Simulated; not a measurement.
# Se2TbRb, a composed functional: a self-consistent calculation at fixed positions

Program: an electronic-structure code (development build), plane waves with its own PAW datasets. The cell matches entry 4318775 of the Crystallography Open Database, at 0.998 times its volume per atom.

## Input

Lengths are in Å, energies in eV and positions fractional. Keys for the starting density, mixing and convergence are left out.

```yaml
crystal:
  lattice:
    - [2.10863, 3.652247, 0.0]
    - [-2.10863, 3.652247, 0.0]
    - [0.0, -2.434831, 7.872445]
  atoms:
    - { symbol: Se, position: [0.23272, 0.23272, 0.69816] }
    - { symbol: Se, position: [0.76728, 0.76728, 0.30184] }
    - { symbol: Tb, position: [0.5, 0.5, 0.5] }
    - { symbol: Rb, position: [0.0, 0.0, 0.0] }
kpoints:
  mp_grid: { grid: [5, 5, 3], shift: [0.5, 0.5, 0.0] }
magnetization:
  spin_polarized: false
scf:
  occupations: { method: fermi_dirac }
  lower_state_search: standard
hamiltonian:
  pseudopotentials: { kind: paw }
  xc: { exchange: r2scan, correlation: pbesol }
basis:
  ecutwfc: 500
```

## Result

- Free energy: -24223.8758 eV per cell, -6055.9690 eV per atom (its zero depends on the PAW datasets)
- Energy extrapolated to zero smearing: -24223.8733 eV per cell
- Valence electrons: 60
- k-points at the start of the run: 24
- Spin: not polarised

Electrons near each atom are the smooth valence density's integral over a sphere (radii in Å: Se 1.40, Tb 1.40, Rb 1.40). The spheres may overlap, only waves up to 11 Å⁻¹ are summed, and the values aren't ionic charges.

| Atom | Electrons |
|---|---|
| Se 1 | 15.17 |
| Se 2 | 15.17 |
| Tb 3 | 16.63 |
| Rb 4 | 7.45 |

Long-wave Fourier components of the smooth valence density, as its integral over the cell times exp(-iG·r), in electrons:

| h k l | d, Å | Re | Im |
|---|---|---|---|
| 0 0 1 | 7.872 | -19.2 | 0.00 |
| 0 0 2 | 3.936 | -1.17 | 0.00 |
| 0 1 0 | 3.609 | -5.21 | 0.00 |
| 1 1 -1 | 3.609 | -5.19 | 0.00 |
| 1 0 0 | 3.609 | -5.21 | 0.00 |
| 0 1 -1 | 3.489 | -5.76 | 0.00 |
| 1 0 -1 | 3.489 | -5.76 | 0.00 |
| 1 1 0 | 3.489 | -5.75 | 0.00 |
| 0 1 1 | 3.106 | 36.6 | 0.00 |
| 1 0 1 | 3.106 | 36.6 | 0.00 |
| 1 1 -2 | 3.106 | 36.6 | 0.00 |
| 0 1 -2 | 2.889 | 3.82 | 0.00 |
| 1 0 -2 | 2.889 | 3.82 | 0.00 |
| 1 1 1 | 2.889 | 3.82 | 0.00 |

This state isn't known to be the ground state.
